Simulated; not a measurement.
# Ag4Na2, a composed functional: a self-consistent calculation at fixed positions

Program: an electronic-structure code (development build), plane waves with its own PAW datasets. The cell is a slab in vacuum. It was generated, and needn't be a real material.

## Input

Lengths are in Å, energies in eV and positions fractional. Keys for the starting density, mixing and convergence are left out.

```yaml
crystal:
  lattice:
    - [5.761758, 0.0, 0.0]
    - [0.188975, -7.998491, 0.0]
    - [0.0, 0.0, 18.41015474]
  atoms:
    - { symbol: Ag, position: [0.369758, 0.737681, 0.46170171] }
    - { symbol: Ag, position: [0.875372, 0.747056, 0.46293739] }
    - { symbol: Ag, position: [0.115888, 0.491623, 0.53829829] }
    - { symbol: Ag, position: [0.646872, 0.988928, 0.5366482] }
    - { symbol: Na, position: [0.124101, 0.120072, 0.4644195] }
    - { symbol: Na, position: [0.624325, 0.364606, 0.46418294] }
kpoints:
  mp_grid: { grid: [3, 3, 1], shift: [0.0, 0.5, 0.0] }
magnetization:
  spin_polarized: false
scf:
  occupations: { method: fermi_dirac }
  lower_state_search: "off"
hamiltonian:
  pseudopotentials: { kind: paw }
  xc: { exchange: r2scan, correlation: pbe }
efield:
  axis: 3
  dipole_correction: true
  amplitude: 0.001
basis:
  ecutwfc: 500
```

## Result

- Free energy: -33386.7924 eV per cell, -5564.4654 eV per atom (its zero depends on the PAW datasets)
- Energy extrapolated to zero smearing: -33386.7547 eV per cell
- Valence electrons: 94
- k-points at the start of the run: 5
- Spin: not polarised

Electrons near each atom are the smooth valence density's integral over a sphere (radii in Å: Ag 1.40, Na 1.40). The spheres may overlap, only waves up to 11 Å⁻¹ are summed, and the values aren't ionic charges.

| Atom | Electrons |
|---|---|
| Ag 1 | 17.95 |
| Ag 2 | 17.99 |
| Ag 3 | 17.92 |
| Ag 4 | 17.93 |
| Na 5 | 8.18 |
| Na 6 | 8.17 |

Long-wave Fourier components of the smooth valence density, as its integral over the cell times exp(-iG·r), in electrons:

| h k l | d, Å | Re | Im |
|---|---|---|---|
| 0 0 1 | 18.410 | -90.3 | -3.94 |
| 0 0 2 | 9.205 | 80.1 | 7.44 |
| 0 1 0 | 7.998 | -1.15 | 24.0 |
| 0 1 1 | 7.336 | 6.77 | -22.9 |
| 0 1 -1 | 7.336 | -4.66 | -23.1 |
| 0 0 3 | 6.137 | -64.9 | -10.2 |
| 0 1 2 | 6.038 | -11.4 | 19.9 |
| 0 1 -2 | 6.038 | 9.81 | 20.3 |
| 1 0 0 | 5.760 | 2.85 | 1.81 |
| 1 0 1 | 5.497 | -3.31 | -1.13 |
| 1 0 -1 | 5.497 | -2.17 | -2.46 |
| 1 0 2 | 4.883 | 3.49 | 0.52 |
| 1 0 -2 | 4.883 | 1.35 | 2.97 |
| 0 1 3 | 4.869 | 14.5 | -15.5 |

This state isn't known to be the ground state.
